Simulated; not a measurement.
# CeBaO3, PBE: a self-consistent calculation at fixed positions

Program: an electronic-structure code (development build), plane waves with its own PAW datasets. The cell is a known structure type with other elements put in, at an estimated volume. It was generated, and needn't be a real material.

## Input

Lengths are in Å, energies in eV and positions fractional. Keys for the starting density, mixing and convergence are left out.

```yaml
crystal:
  lattice:
    - [4.3385525, 0.0, 0.0]
    - [0.0, 4.3385525, 0.0]
    - [0.0, 0.0, 4.3385525]
  atoms:
    - { symbol: Ce, position: [0.0, 0.0, 0.0] }
    - { symbol: Ba, position: [0.5, 0.5, 0.5] }
    - { symbol: O, position: [0.5, 0.0, 0.0] }
    - { symbol: O, position: [0.0, 0.5, 0.0] }
    - { symbol: O, position: [0.0, 0.0, 0.5] }
kpoints:
  mp_grid: { grid: [4, 4, 4], shift: [0.5, 0.5, 0.5] }
magnetization:
  spin_polarized: false
scf:
  occupations: { method: fermi_dirac }
  lower_state_search: "off"
hamiltonian:
  pseudopotentials: { kind: paw }
  xc: pbe
basis:
  ecutwfc: 420
```

## Result

- Free energy: -14235.3514 eV per cell, -2847.0703 eV per atom (its zero depends on the PAW datasets)
- Energy extrapolated to zero smearing: -14235.3514 eV per cell
- Valence electrons: 40
- k-points at the start of the run: 4
- Spin: not polarised

Electrons near each atom are the smooth valence density's integral over a sphere (radii in Å: Ce 1.40, Ba 1.40, O 0.95). The spheres may overlap, only waves up to 11 Å⁻¹ are summed, and the values aren't ionic charges.

| Atom | Electrons |
|---|---|
| Ce 1 | 9.88 |
| Ba 2 | 7.32 |
| O 3 | 5.70 |
| O 4 | 5.70 |
| O 5 | 5.70 |

Long-wave Fourier components of the smooth valence density, as its integral over the cell times exp(-iG·r), in electrons:

| h k l | d, Å | Re | Im |
|---|---|---|---|
| 0 0 1 | 4.339 | 7.04 | 0.00 |
| 0 1 0 | 4.339 | 7.04 | 0.00 |
| 1 0 0 | 4.339 | 7.04 | 0.00 |
| 0 1 1 | 3.068 | 3.72 | 0.00 |
| 0 1 -1 | 3.068 | 3.72 | 0.00 |
| 1 0 1 | 3.068 | 3.72 | 0.00 |
| 1 0 -1 | 3.068 | 3.72 | 0.00 |
| 1 1 0 | 3.068 | 3.72 | 0.00 |
| 1 -1 0 | 3.068 | 3.72 | 0.00 |
| 1 1 1 | 2.505 | -11.0 | 0.00 |
| 1 1 -1 | 2.505 | -11.0 | 0.00 |
| 1 -1 1 | 2.505 | -11.0 | 0.00 |
| 1 -1 -1 | 2.505 | -11.0 | 0.00 |
| 0 0 2 | 2.169 | 13.6 | 0.00 |

This state isn't known to be the ground state.
